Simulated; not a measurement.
# P4Nb4Zr4, r2SCAN: a self-consistent calculation at fixed positions

Program: an electronic-structure code (development build), plane waves with its own PAW datasets. The cell is strained, with displaced atoms. It was generated, and needn't be a real material.

## Input

Lengths are in Å, energies in eV and positions fractional. Keys for the starting density, mixing and convergence are left out.

```yaml
crystal:
  lattice:
    - [7.096335, 0.003711, -0.012171]
    - [0.001924, 3.599534, 0.018048]
    - [-0.014735, 0.042141, 8.530547]
  atoms:
    - { symbol: P, position: [0.23492, 0.292713, 0.636946] }
    - { symbol: P, position: [0.229496, 0.80656, 0.143154] }
    - { symbol: P, position: [0.757941, 0.304803, 0.803111] }
    - { symbol: P, position: [0.73387, 0.706182, 0.373617] }
    - { symbol: Nb, position: [0.132889, 0.306598, 0.958858] }
    - { symbol: Nb, position: [0.372663, 0.766313, 0.457352] }
    - { symbol: Nb, position: [0.676457, 0.204349, 0.563521] }
    - { symbol: Nb, position: [0.878122, 0.691876, 0.072088] }
    - { symbol: Zr, position: [0.062262, 0.222138, 0.347356] }
    - { symbol: Zr, position: [0.455862, 0.796571, 0.819203] }
    - { symbol: Zr, position: [0.545125, 0.240674, 0.150941] }
    - { symbol: Zr, position: [0.963484, 0.748318, 0.69216] }
kpoints:
  mp_grid: { grid: [3, 5, 2], shift: [0.0, 0.5, 0.5] }
magnetization:
  spin_polarized: false
scf:
  occupations: { method: fermi_dirac }
  lower_state_search: "off"
hamiltonian:
  pseudopotentials: { kind: paw }
  xc: r2scan
basis:
  ecutwfc: 500
```

## Result

- Free energy: -38080.9159 eV per cell, -3173.4097 eV per atom (its zero depends on the PAW datasets)
- Energy extrapolated to zero smearing: -38080.8259 eV per cell
- Valence electrons: 120
- k-points at the start of the run: 15
- Spin: not polarised

Electrons near each atom are the smooth valence density's integral over a sphere (radii in Å: P 1.39, Nb 1.40, Zr 1.40). The spheres may overlap, only waves up to 11 Å⁻¹ are summed, and the values aren't ionic charges.

| Atom | Electrons |
|---|---|
| P 1 | 4.89 |
| P 2 | 4.95 |
| P 3 | 5.26 |
| P 4 | 4.87 |
| Nb 5 | 11.58 |
| Nb 6 | 11.42 |
| Nb 7 | 11.84 |
| Nb 8 | 11.45 |
| Zr 9 | 10.04 |
| Zr 10 | 9.96 |
| Zr 11 | 9.90 |
| Zr 12 | 10.32 |

Long-wave Fourier components of the smooth valence density, as its integral over the cell times exp(-iG·r), in electrons:

| h k l | d, Å | Re | Im |
|---|---|---|---|
| 0 0 1 | 8.530 | -1.23 | 2.53 |
| 1 0 0 | 7.096 | 3.37 | -0.01 |
| 1 0 -1 | 5.465 | 9.94 | -1.41 |
| 1 0 1 | 5.446 | 6.09 | -2.38 |
| 0 0 2 | 4.265 | 7.82 | -5.00 |
| 1 0 -2 | 3.661 | -14.2 | -2.40 |
| 1 0 2 | 3.650 | 13.9 | -2.66 |
| 0 1 0 | 3.599 | -0.29 | 0.04 |
| 2 0 0 | 3.548 | 8.10 | -1.59 |
| 0 1 1 | 3.328 | -12.6 | -0.12 |
| 0 1 -1 | 3.304 | -0.07 | -0.52 |
| 2 0 -1 | 3.280 | 9.32 | -0.64 |
| 2 0 1 | 3.272 | 1.97 | -1.11 |
| 1 1 0 | 3.212 | -4.96 | -2.08 |

This state isn't known to be the ground state.
